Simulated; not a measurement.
# AgSi2Ru2, PBE: a self-consistent calculation at fixed positions

Program: an electronic-structure code (development build), plane waves with its own PAW datasets. The cell is a known structure type with other elements put in, then strained and with its atoms displaced. It was generated, and needn't be a real material.

## Input

Lengths are in Å, energies in eV and positions fractional. Keys for the starting density, mixing and convergence are left out.

```yaml
crystal:
  lattice:
    - [0.000376, 3.861684, -0.007799]
    - [3.877947, 0.000376, 0.001211]
    - [1.937642, 1.940813, -4.868321]
  atoms:
    - { symbol: Ag, position: [0.030188, 0.027384, 0.003365] }
    - { symbol: Si, position: [0.356414, 0.37914, 0.255753] }
    - { symbol: Si, position: [0.604093, 0.626461, 0.77694] }
    - { symbol: Ru, position: [0.756301, 0.257214, 0.498541] }
    - { symbol: Ru, position: [0.275591, 0.728283, 0.492174] }
kpoints:
  mp_grid: { grid: [5, 5, 4], shift: [0.0, 0.0, 0.0] }
magnetization:
  spin_polarized: false
scf:
  occupations: { method: fermi_dirac, width: 0.0306 }
  lower_state_search: "off"
hamiltonian:
  pseudopotentials: { kind: paw }
  xc: pbe
basis:
  ecutwfc: 420
```

## Result

- Free energy: -20619.6446 eV per cell, -4123.9289 eV per atom (its zero depends on the PAW datasets)
- Energy extrapolated to zero smearing: -20619.6394 eV per cell
- Valence electrons: 59
- k-points at the start of the run: 51
- Spin: not polarised

Electrons near each atom are the smooth valence density's integral over a sphere (radii in Å: Ag 1.40, Si 1.40, Ru 1.40). The spheres may overlap, only waves up to 11 Å⁻¹ are summed, and the values aren't ionic charges.

| Atom | Electrons |
|---|---|
| Ag 1 | 18.02 |
| Si 2 | 4.58 |
| Si 3 | 4.05 |
| Ru 4 | 15.71 |
| Ru 5 | 15.72 |

Long-wave Fourier components of the smooth valence density, as its integral over the cell times exp(-iG·r), in electrons:

| h k l | d, Å | Re | Im |
|---|---|---|---|
| 0 0 1 | 4.865 | -9.81 | -1.16 |
| 0 1 0 | 3.603 | 9.52 | -2.50 |
| 0 1 1 | 3.602 | 13.9 | -2.21 |
| 1 0 1 | 3.594 | 12.2 | -3.06 |
| 1 0 0 | 3.584 | 10.2 | -2.84 |
| 1 1 1 | 2.737 | -5.15 | -3.94 |
| 1 -1 0 | 2.736 | -3.95 | 2.63 |
| 0 1 -1 | 2.489 | 12.6 | -1.58 |
| 1 0 2 | 2.489 | 10.9 | -2.50 |
| 0 1 2 | 2.487 | 9.20 | -2.68 |
| 1 0 -1 | 2.479 | 12.6 | -1.80 |
| 0 0 2 | 2.433 | 24.9 | 0.66 |
| 1 -1 1 | 2.388 | 25.2 | -2.19 |
| 1 1 2 | 2.388 | 24.5 | -4.04 |

This state isn't known to be the ground state.
